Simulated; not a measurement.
# N2SbU2, PBE: a self-consistent calculation at fixed positions

Program: an electronic-structure code (development build), plane waves with its own PAW datasets. The cell matches entry 2106248 of the Crystallography Open Database, at 1.012 times its volume per atom.

## Input

Lengths are in Å, energies in eV and positions fractional. Keys for the starting density, mixing and convergence are left out.

```yaml
crystal:
  lattice:
    - [-1.95476563, 1.95476563, 6.19363049]
    - [1.95476563, -1.95476563, 6.19363049]
    - [1.95476563, 1.95476563, -6.19363049]
  atoms:
    - { symbol: "N", position: [0.25, 0.75, 0.5] }
    - { symbol: "N", position: [0.75, 0.25, 0.5] }
    - { symbol: Sb, position: [0.0, 0.0, 0.0] }
    - { symbol: U, position: [0.344, 0.344, 0.0] }
    - { symbol: U, position: [0.656, 0.656, 0.0] }
kpoints:
  mp_grid: { grid: [5, 5, 6], shift: [0.0, 0.0, 0.0] }
magnetization:
  spin_polarized: true
scf:
  occupations: { method: gaussian, width: 0.0305 }
hamiltonian:
  pseudopotentials: { kind: paw }
  xc: pbe
basis:
  ecutwfc: 420
```

## Result

- Free energy: -35439.4521 eV per cell, -7087.8904 eV per atom (its zero depends on the PAW datasets)
- Energy extrapolated to zero smearing: -35439.4502 eV per cell
- Valence electrons: 53
- k-points at the start of the run: 48
- Spin: collinear
- Total spin moment of the cell: about 3.0 μB

Electrons near each atom are the smooth valence density's integral over a sphere (radii in Å: N 1.02, Sb 1.40, U 1.40). The spheres may overlap, only waves up to 11 Å⁻¹ are summed, and the values aren't ionic charges. The spin moments are the program's own, from other spheres that don't overlap.

| Atom | Electrons | Spin moment, μB |
|---|---|---|
| N 1 | 5.00 | -0.10 |
| N 2 | 5.00 | -0.10 |
| Sb 3 | 13.18 | -0.14 |
| U 4 | 11.05 | 1.25 |
| U 5 | 11.05 | 1.25 |

Long-wave Fourier components of the smooth valence density, as the integral over the cell of the density times exp(-iG·r), in electrons:

| h k l | d, Å | Re | Im |
|---|---|---|---|
| 1 1 -1 | 6.194 | -4.53 | 0.00 |
| 0 1 0 | 3.728 | 2.26 | 0.00 |
| 0 1 -1 | 3.728 | 2.26 | 0.00 |
| 1 0 0 | 3.728 | 2.26 | 0.00 |
| 1 0 -1 | 3.728 | 2.26 | 0.00 |
| 2 2 -2 | 3.097 | 8.08 | 0.00 |
| 1 2 -2 | 2.839 | 18.2 | 0.00 |
| 1 2 -1 | 2.839 | 18.2 | 0.00 |
| 2 1 -2 | 2.839 | 18.2 | 0.00 |
| 2 1 -1 | 2.839 | 18.2 | 0.00 |
| 1 -1 0 | 2.764 | 11.2 | 0.00 |
| 0 0 1 | 2.764 | 11.2 | 0.00 |
| 1 1 -2 | 2.524 | 10.4 | 0.00 |
| 2 0 -1 | 2.524 | 10.4 | 0.00 |

This state isn't known to be the ground state. An open f shell has many self-consistent states, and a run often ends in a higher one.
